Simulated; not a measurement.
# TiO3Sr, PBE: a self-consistent calculation at fixed positions

Program: an electronic-structure code (development build), plane waves with its own PAW datasets. The cell is a known structure type with other elements put in, then strained and with its atoms displaced. It was generated, and needn't be a real material.

## Input

Lengths are in Å, energies in eV and positions fractional. Keys for the starting density, mixing and convergence are left out.

```yaml
crystal:
  lattice:
    - [3.909195, 0.000958, -0.064558]
    - [0.000958, 3.729286, 0.078615]
    - [-0.064558, 0.078615, 3.8064]
  atoms:
    - { symbol: Ti, position: [0.489613, 0.530796, 0.535111] }
    - { symbol: O, position: [0.511304, 0.439284, 0.991513] }
    - { symbol: O, position: [0.949263, 0.467439, 0.483888] }
    - { symbol: O, position: [0.483337, 0.00471, 0.500068] }
    - { symbol: Sr, position: [0.050663, 0.979671, 0.985615] }
kpoints:
  mp_grid: { grid: [5, 5, 5], shift: [0.5, 0.0, 0.0] }
magnetization:
  spin_polarized: false
scf:
  occupations: { method: fermi_dirac }
  lower_state_search: "off"
hamiltonian:
  pseudopotentials: { kind: paw }
  xc: pbe
basis:
  ecutwfc: 420
```

## Result

- Free energy: -7753.2032 eV per cell, -1550.6406 eV per atom (its zero depends on the PAW datasets)
- Energy extrapolated to zero smearing: -7753.2032 eV per cell
- Valence electrons: 40
- k-points at the start of the run: 63
- Spin: not polarised

Electrons near each atom are the smooth valence density's integral over a sphere (radii in Å: Ti 1.40, O 0.95, Sr 1.40). The spheres may overlap, only waves up to 11 Å⁻¹ are summed, and the values aren't ionic charges.

| Atom | Electrons |
|---|---|
| Ti 1 | 12.87 |
| O 2 | 5.81 |
| O 3 | 5.76 |
| O 4 | 5.84 |
| Sr 5 | 8.17 |

Long-wave Fourier components of the smooth valence density, as its integral over the cell times exp(-iG·r), in electrons:

| h k l | d, Å | Re | Im |
|---|---|---|---|
| 1 0 0 | 3.908 | -8.14 | -1.02 |
| 0 0 1 | 3.802 | -7.42 | 2.17 |
| 0 1 0 | 3.727 | -6.99 | -0.70 |
| 1 0 -1 | 2.772 | 6.16 | 0.31 |
| 0 1 1 | 2.719 | 6.06 | -2.23 |
| 1 1 0 | 2.699 | 6.71 | -2.80 |
| 1 -1 0 | 2.695 | 5.47 | -2.94 |
| 1 0 1 | 2.681 | 6.58 | -3.17 |
| 0 1 -1 | 2.608 | 6.35 | -0.46 |
| 1 -1 -1 | 2.256 | 7.89 | -5.33 |
| 1 1 1 | 2.208 | 7.30 | 5.16 |
| 1 1 -1 | 2.194 | 7.30 | 1.28 |
| 1 -1 1 | 2.145 | 7.00 | -1.27 |
| 2 0 0 | 1.954 | 14.6 | 1.34 |

This state isn't known to be the ground state.
